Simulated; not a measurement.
# Ba2TlN2, a composed functional: a self-consistent calculation at fixed positions

Program: an electronic-structure code (development build), plane waves with its own PAW datasets. The cell is a known structure type with other elements put in, at an estimated volume. It was generated, and needn't be a real material.

## Input

Lengths are in Å, energies in eV and positions fractional. Keys for the starting density, mixing and convergence are left out.

```yaml
crystal:
  lattice:
    - [0.0, 4.392965, 0.0]
    - [4.392965, 0.0, 0.0]
    - [2.196482, 2.196482, -6.906329]
  atoms:
    - { symbol: Ba, position: [0.3443, 0.3443, 0.3114] }
    - { symbol: Ba, position: [0.6557, 0.6557, 0.6886] }
    - { symbol: Tl, position: [0.0, 0.0, 0.0] }
    - { symbol: "N", position: [0.1411, 0.1411, 0.7178] }
    - { symbol: "N", position: [0.8589, 0.8589, 0.2822] }
kpoints:
  mp_grid: { grid: [3, 3, 2], shift: [0, 0, 0] }
magnetization:
  spin_polarized: false
scf:
  occupations: { method: fermi_dirac }
hamiltonian:
  pseudopotentials: { kind: paw }
  xc: { preset: r2scan0, exx: 0.21 }
basis:
  ecutwfc: 500
```

## Result

The hybrid ran on the mesh above. Its free energy and density were then corrected to a 4×4×3 mesh, by adding the change that an r2SCAN run showed between the two meshes.

- Free energy: -24155.1257 eV per cell, -4831.0251 eV per atom (its zero depends on the PAW datasets)
- Valence electrons: 43
- k-points at the start of the run: 8
- Spin: not polarised

Electrons near each atom are the smooth valence density's integral over a sphere (radii in Å: Ba 1.40, Tl 1.40, N 1.02). The spheres may overlap, only waves up to 11 Å⁻¹ are summed, and the values aren't ionic charges.

| Atom | Electrons |
|---|---|
| Ba 1 | 7.34 |
| Ba 2 | 7.34 |
| Tl 3 | 11.80 |
| N 4 | 4.74 |
| N 5 | 4.74 |

Long-wave Fourier components of the smooth valence density, as its integral over the cell times exp(-iG·r), in electrons:

| h k l | d, Å | Re | Im |
|---|---|---|---|
| 0 0 1 | 6.906 | 3.42 | 0.00 |
| 0 1 0 | 4.186 | 8.51 | 0.00 |
| 0 1 1 | 4.186 | 8.51 | 0.00 |
| 1 0 0 | 4.186 | 8.51 | 0.00 |
| 1 0 1 | 4.186 | 8.51 | 0.00 |
| 0 0 2 | 3.453 | -5.66 | 0.00 |
| 0 1 2 | 3.178 | 8.11 | 0.00 |
| 0 1 -1 | 3.178 | 8.11 | 0.00 |
| 1 0 2 | 3.178 | 8.11 | 0.00 |
| 1 0 -1 | 3.178 | 8.11 | 0.00 |
| 1 1 1 | 3.106 | 21.6 | 0.00 |
| 1 -1 0 | 3.106 | 21.6 | 0.00 |
| 1 1 0 | 2.833 | 2.70 | 0.00 |
| 1 1 2 | 2.833 | 2.69 | 0.00 |

This state isn't known to be the ground state.
